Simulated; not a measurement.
# Ni3Ga3Lu3, PBE: a self-consistent calculation at fixed positions

Program: an electronic-structure code (development build), plane waves with its own PAW datasets. The cell is a known structure type with other elements put in, at an estimated volume. It was generated, and needn't be a real material.

## Input

Lengths are in Å, energies in eV and positions fractional. Keys for the starting density, mixing and convergence are left out.

```yaml
crystal:
  lattice:
    - [3.697555, 6.404353, 0.0]
    - [-3.697555, 6.404353, 0.0]
    - [0.0, 0.0, 3.445177]
  atoms:
    - { symbol: Ni, position: [0.0, 0.0, 0.5] }
    - { symbol: Ni, position: [0.3333, 0.3334, 0.0] }
    - { symbol: Ni, position: [0.6667, 0.6666, 0.0] }
    - { symbol: Ga, position: [0.273, 0.727, 0.0] }
    - { symbol: Ga, position: [0.727, 0.0, 0.0] }
    - { symbol: Ga, position: [0.0, 0.273, 0.0] }
    - { symbol: Lu, position: [0.615, 0.385, 0.5] }
    - { symbol: Lu, position: [0.385, 0.0, 0.5] }
    - { symbol: Lu, position: [0.0, 0.615, 0.5] }
kpoints:
  mp_grid: { grid: [3, 3, 5], shift: [0.0, 0.0, 0.0] }
magnetization:
  spin_polarized: false
scf:
  occupations: { method: fermi_dirac }
  lower_state_search: "off"
hamiltonian:
  pseudopotentials: { kind: paw }
  xc: pbe
basis:
  ecutwfc: 420
```

## Result

- Free energy: -73070.8095 eV per cell, -8118.9788 eV per atom (its zero depends on the PAW datasets)
- Energy extrapolated to zero smearing: -73070.6967 eV per cell
- Valence electrons: 168
- k-points at the start of the run: 12
- Spin: not polarised

Electrons near each atom are the smooth valence density's integral over a sphere (radii in Å: Ni 1.38, Ga 1.40, Lu 1.40). The spheres may overlap, only waves up to 11 Å⁻¹ are summed, and the values aren't ionic charges.

| Atom | Electrons |
|---|---|
| Ni 1 | 17.57 |
| Ni 2 | 17.60 |
| Ni 3 | 17.60 |
| Ga 4 | 12.09 |
| Ga 5 | 12.09 |
| Ga 6 | 12.09 |
| Lu 7 | 22.90 |
| Lu 8 | 22.90 |
| Lu 9 | 22.90 |

Long-wave Fourier components of the smooth valence density, as the integral over the cell of the density times exp(-iG·r), in electrons:

| h k l | d, Å | Re | Im |
|---|---|---|---|
| 0 1 0 | 6.404 | -2.91 | 0.00 |
| 1 0 0 | 6.404 | -2.89 | 0.00 |
| 1 1 0 | 6.404 | -2.89 | 0.00 |
| 1 -1 0 | 3.698 | 5.78 | -21.4 |
| 1 2 0 | 3.698 | 5.78 | -21.4 |
| 2 1 0 | 3.698 | 5.78 | 21.4 |
| 0 0 1 | 3.445 | -11.6 | 0.00 |
| 0 2 0 | 3.202 | 13.6 | 0.00 |
| 2 0 0 | 3.202 | 13.6 | 0.00 |
| 2 2 0 | 3.202 | 13.6 | 0.00 |
| 0 1 1 | 3.034 | -12.3 | 0.00 |
| 0 1 -1 | 3.034 | -12.3 | 0.00 |
| 1 0 1 | 3.034 | -12.3 | 0.00 |
| 1 0 -1 | 3.034 | -12.3 | 0.00 |

This state isn't known to be the ground state. Spin polarisation was switched off, and a magnetic state may lie much lower.
